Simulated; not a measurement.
# PtCl6Zn, HSE06: a self-consistent calculation at fixed positions

Program: an electronic-structure code (development build), plane waves with its own PAW datasets. The cell is a known structure type with other elements put in, then strained and with its atoms displaced. It was generated, and needn't be a real material.

## Input

Lengths are in Å, energies in eV and positions fractional. Keys for the starting density, mixing and convergence are left out.

```yaml
crystal:
  lattice:
    - [3.06823, 5.571029, 0.038146]
    - [-3.180392, 5.635786, 0.079165]
    - [-0.000557, -3.672953, 5.816543]
  atoms:
    - { symbol: Pt, position: [0.020253, 0.98567, 0.987792] }
    - { symbol: Cl, position: [0.284793, 0.618723, 0.754228] }
    - { symbol: Cl, position: [0.894695, 0.208824, 0.709139] }
    - { symbol: Cl, position: [0.645252, 0.858828, 0.714227] }
    - { symbol: Cl, position: [0.737242, 0.378515, 0.244208] }
    - { symbol: Cl, position: [0.162938, 0.790053, 0.269782] }
    - { symbol: Cl, position: [0.343892, 0.168118, 0.266302] }
    - { symbol: Zn, position: [0.457514, 0.509654, 0.521843] }
kpoints:
  mp_grid: { grid: [2, 2, 2], shift: [0, 0, 0] }
magnetization:
  spin_polarized: false
scf:
  occupations: { method: gaussian, width: 0.0532 }
hamiltonian:
  pseudopotentials: { kind: paw }
  xc: hse06
basis:
  ecutwfc: 420
```

## Result

The hybrid ran on the mesh above. Its free energy and density were then corrected to a 4×4×3 mesh, by adding the change that a PBE run showed between the two meshes.

- Free energy: -22327.8150 eV per cell, -2790.9769 eV per atom (its zero depends on the PAW datasets)
- Valence electrons: 72
- k-points at the start of the run: 8
- Spin: not polarised

Electrons near each atom are the smooth valence density's integral over a sphere (radii in Å: Pt 1.40, Cl 1.28, Zn 1.40). The spheres may overlap, only waves up to 11 Å⁻¹ are summed, and the values aren't ionic charges.

| Atom | Electrons |
|---|---|
| Pt 1 | 16.62 |
| Cl 2 | 6.37 |
| Cl 3 | 6.14 |
| Cl 4 | 6.12 |
| Cl 5 | 6.07 |
| Cl 6 | 6.23 |
| Cl 7 | 6.20 |
| Zn 8 | 11.40 |

Long-wave Fourier components of the smooth valence density, as its integral over the cell times exp(-iG·r), in electrons:

| h k l | d, Å | Re | Im |
|---|---|---|---|
| 0 0 1 | 5.854 | 1.16 | 2.31 |
| 1 1 -1 | 5.305 | 7.08 | -4.12 |
| 0 1 0 | 5.284 | 5.49 | 1.31 |
| 1 0 0 | 5.169 | 3.88 | -5.92 |
| 1 1 0 | 4.768 | 30.8 | -0.09 |
| 0 1 -1 | 4.619 | 27.7 | 0.52 |
| 1 0 -1 | 4.608 | 27.8 | 0.06 |
| 0 1 1 | 3.469 | 14.5 | 0.81 |
| 1 1 -2 | 3.421 | 15.8 | 2.67 |
| 1 0 1 | 3.408 | 15.7 | 0.28 |
| 1 2 -1 | 3.234 | 7.75 | 4.94 |
| 2 1 -1 | 3.177 | 6.19 | 3.11 |
| 1 -1 0 | 3.124 | 13.2 | 1.75 |
| 1 1 1 | 3.004 | 1.56 | -0.12 |

This state isn't known to be the ground state.
